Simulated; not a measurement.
# Mn2P2, PBE +U: a self-consistent calculation at fixed positions

Program: an electronic-structure code (development build), plane waves with its own PAW datasets. The cell is a known structure type with other elements put in, at an estimated volume. It was generated, and needn't be a real material.

## Input

Lengths are in Å, energies in eV and positions fractional. Keys for the starting density, mixing and convergence are left out.

```yaml
crystal:
  lattice:
    - [4.98807427, 2.49403714, 2.49403714]
    - [2.49403714, 4.98807427, 2.49403714]
    - [2.49403714, 2.49403714, 4.98807427]
  atoms:
    - { symbol: Mn, position: [0.0, 0.0, 0.0], spin: 4.0 }
    - { symbol: Mn, position: [0.5, 0.5, 0.5], spin: 4.0 }
    - { symbol: P, position: [0.25, 0.25, 0.25] }
    - { symbol: P, position: [0.75, 0.75, 0.75] }
kpoints:
  mp_grid: { grid: [6, 6, 6], shift: [0.0, 0.0, 0.0] }
magnetization:
  spin_polarized: true
scf:
  occupations: { method: fermi_dirac }
hamiltonian:
  pseudopotentials: { kind: paw }
  xc: pbe
  hubbard:
    projectors: all-electron-ortho-atomic
    sites: [{ species: Mn, l: d, u_eff: 6.66 }]
basis:
  ecutwfc: 420
```

## Result

- Free energy: -9304.9498 eV per cell, -2326.2374 eV per atom (its zero depends on the PAW datasets)
- Energy extrapolated to zero smearing: -9304.9338 eV per cell
- Valence electrons: 40
- k-points at the start of the run: 32
- Spin: collinear
- Total spin moment of the cell: about 8.1 μB

Electrons near each atom are the smooth valence density's integral over a sphere (radii in Å: Mn 1.40, P 1.39). The spheres may overlap, only waves up to 11 Å⁻¹ are summed, and the values aren't ionic charges. The spin moments are the program's own, from other spheres that don't overlap.

| Atom | Electrons | Spin moment, μB |
|---|---|---|
| Mn 1 | 14.29 | 4.20 |
| Mn 2 | 14.29 | 4.20 |
| P 3 | 4.76 | -0.34 |
| P 4 | 4.76 | -0.34 |

Long-wave Fourier components of the smooth valence density, as the integral over the cell of the density times exp(-iG·r), in electrons:

| h k l | d, Å | Re | Im |
|---|---|---|---|
| 2 2 2 | 2.880 | 16.8 | 0.00 |
| 0 1 1 | 2.880 | 16.8 | 0.00 |
| 1 0 1 | 2.880 | 16.8 | 0.00 |
| 1 1 0 | 2.880 | 16.8 | 0.00 |
| 1 1 2 | 2.494 | 20.3 | 0.00 |
| 1 2 1 | 2.494 | 20.3 | 0.00 |
| 2 1 1 | 2.494 | 20.3 | 0.00 |
| 3 3 2 | 1.764 | 13.1 | 0.00 |
| 2 3 3 | 1.764 | 13.1 | 0.00 |
| 3 2 3 | 1.764 | 13.1 | 0.00 |
| 0 1 -1 | 1.764 | 13.1 | 0.00 |
| 1 0 -1 | 1.764 | 13.1 | 0.00 |
| 1 -1 0 | 1.764 | 13.1 | 0.00 |
| 3 3 4 | 1.504 | 11.0 | 0.00 |

This state isn't known to be the ground state.
